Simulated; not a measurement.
# Ba2O6Nb2, PBE: a self-consistent calculation at fixed positions

Program: an electronic-structure code (development build), plane waves with its own PAW datasets. The cell is a known structure type with other elements put in, at an estimated volume. It was generated, and needn't be a real material.

## Input

Lengths are in Å, energies in eV and positions fractional. Keys for the starting density, mixing and convergence are left out.

```yaml
crystal:
  lattice:
    - [5.834849, 0.0, 0.0]
    - [-2.917424, 5.053129, 0.0]
    - [0.0, 0.0, 4.924883]
  atoms:
    - { symbol: Ba, position: [0.3333, 0.6667, 0.75] }
    - { symbol: Ba, position: [0.6666, 0.3333, 0.25] }
    - { symbol: O, position: [0.158, 0.316, 0.25] }
    - { symbol: O, position: [0.842, 0.158, 0.75] }
    - { symbol: O, position: [0.684, 0.842, 0.25] }
    - { symbol: O, position: [0.842, 0.684, 0.75] }
    - { symbol: O, position: [0.158, 0.842, 0.25] }
    - { symbol: O, position: [0.316, 0.158, 0.75] }
    - { symbol: Nb, position: [0.0, 0.0, 0.0] }
    - { symbol: Nb, position: [0.0, 0.0, 0.5] }
kpoints:
  mp_grid: { grid: [4, 4, 4], shift: [0.0, 0.0, 0.0] }
magnetization:
  spin_polarized: false
scf:
  occupations: { method: gaussian, width: 0.0124 }
  lower_state_search: "off"
hamiltonian:
  pseudopotentials: { kind: paw }
  xc: pbe
basis:
  ecutwfc: 420
```

## Result

- Free energy: -24418.9894 eV per cell, -2441.8989 eV per atom (its zero depends on the PAW datasets)
- Energy extrapolated to zero smearing: -24418.9885 eV per cell
- Valence electrons: 82
- k-points at the start of the run: 21
- Spin: not polarised

Electrons near each atom are the smooth valence density's integral over a sphere (radii in Å: Ba 1.40, O 0.95, Nb 1.40). The spheres may overlap, only waves up to 11 Å⁻¹ are summed, and the values aren't ionic charges.

| Atom | Electrons |
|---|---|
| Ba 1 | 7.35 |
| Ba 2 | 7.35 |
| O 3 | 5.75 |
| O 4 | 5.75 |
| O 5 | 5.75 |
| O 6 | 5.75 |
| O 7 | 5.75 |
| O 8 | 5.75 |
| Nb 9 | 12.48 |
| Nb 10 | 12.48 |

Long-wave Fourier components of the smooth valence density, as the integral over the cell of the density times exp(-iG·r), in electrons:

| h k l | d, Å | Re | Im |
|---|---|---|---|
| 0 1 0 | 5.053 | 21.0 | 0.00 |
| 1 0 0 | 5.053 | 21.0 | 0.00 |
| 1 -1 0 | 5.053 | 21.0 | 0.00 |
| 0 1 1 | 3.527 | -0.11 | 0.00 |
| 0 1 -1 | 3.527 | 0.11 | 0.00 |
| 1 0 1 | 3.527 | 0.11 | 0.00 |
| 1 0 -1 | 3.527 | -0.11 | 0.00 |
| 1 -1 1 | 3.527 | -0.11 | 0.00 |
| 1 -1 -1 | 3.527 | 0.11 | 0.00 |
| 1 -2 0 | 2.917 | 11.1 | 0.00 |
| 1 1 0 | 2.917 | 11.1 | 0.00 |
| 2 -1 0 | 2.917 | 11.1 | 0.00 |
| 0 2 0 | 2.527 | -2.96 | 0.00 |
| 2 0 0 | 2.527 | -2.96 | 0.00 |

This state isn't known to be the ground state.
